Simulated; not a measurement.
# Ca3Be7Ag2, r2SCAN: a self-consistent calculation at fixed positions

Program: an electronic-structure code (development build), plane waves with its own PAW datasets. The cell is a known structure type with other elements put in, at an estimated volume. It was generated, and needn't be a real material.

## Input

Lengths are in Å, energies in eV and positions fractional. Keys for the starting density, mixing and convergence are left out.

```yaml
crystal:
  lattice:
    - [2.647465, 4.585537, 0.0]
    - [-2.647465, 4.585537, 0.0]
    - [0.0, -3.057025, 8.421833]
  atoms:
    - { symbol: Ca, position: [0.1429, 0.1429, 0.4287] }
    - { symbol: Ca, position: [0.8571, 0.8571, 0.5713] }
    - { symbol: Be, position: [0.581, 0.581, 0.254] }
    - { symbol: Be, position: [0.092, 0.581, 0.254] }
    - { symbol: Be, position: [0.581, 0.092, 0.254] }
    - { symbol: Be, position: [0.908, 0.419, 0.746] }
    - { symbol: Be, position: [0.419, 0.419, 0.746] }
    - { symbol: Be, position: [0.419, 0.908, 0.746] }
    - { symbol: Be, position: [0.5, 0.5, 0.5] }
    - { symbol: Ca, position: [0.0, 0.0, 0.0] }
    - { symbol: Ag, position: [0.3356, 0.3356, 0.0068] }
    - { symbol: Ag, position: [0.6644, 0.6644, 0.9932] }
kpoints:
  mp_grid: { grid: [4, 4, 2], shift: [0.5, 0.5, 0.0] }
magnetization:
  spin_polarized: false
scf:
  occupations: { method: methfessel_paxton, width: 0.017 }
  lower_state_search: "off"
hamiltonian:
  pseudopotentials: { kind: paw }
  xc: r2scan
basis:
  ecutwfc: 500
```

## Result

- Free energy: -21323.4866 eV per cell, -1776.9572 eV per atom (its zero depends on the PAW datasets)
- Energy extrapolated to zero smearing: -21323.4867 eV per cell
- Valence electrons: 82
- k-points at the start of the run: 12
- Spin: not polarised

Electrons near each atom are the smooth valence density's integral over a sphere (radii in Å: Ca 1.40, Be 1.31, Ag 1.40). The spheres may overlap, only waves up to 11 Å⁻¹ are summed, and the values aren't ionic charges.

| Atom | Electrons |
|---|---|
| Ca 1 | 8.50 |
| Ca 2 | 8.50 |
| Be 3 | 1.56 |
| Be 4 | 1.57 |
| Be 5 | 1.57 |
| Be 6 | 1.57 |
| Be 7 | 1.56 |
| Be 8 | 1.57 |
| Be 9 | 1.61 |
| Ca 10 | 8.42 |
| Ag 11 | 18.17 |
| Ag 12 | 18.17 |

Long-wave Fourier components of the smooth valence density, as its integral over the cell times exp(-iG·r), in electrons:

| h k l | d, Å | Re | Im |
|---|---|---|---|
| 0 0 1 | 8.422 | 26.5 | 0.00 |
| 0 1 0 | 4.512 | -2.90 | 0.00 |
| 1 0 0 | 4.512 | -2.90 | 0.00 |
| 1 1 -1 | 4.512 | -2.91 | 0.00 |
| 1 1 0 | 4.310 | -10.4 | 0.00 |
| 0 1 -1 | 4.310 | -10.4 | 0.00 |
| 1 0 -1 | 4.310 | -10.4 | 0.00 |
| 0 0 2 | 4.211 | 41.1 | 0.00 |
| 1 1 -2 | 3.711 | -19.4 | 0.00 |
| 0 1 1 | 3.711 | -19.3 | 0.00 |
| 1 0 1 | 3.711 | -19.3 | 0.00 |
| 0 1 -2 | 3.396 | -7.95 | 0.00 |
| 1 0 -2 | 3.396 | -7.95 | 0.00 |
| 1 1 1 | 3.396 | -7.94 | 0.00 |

This state isn't known to be the ground state.
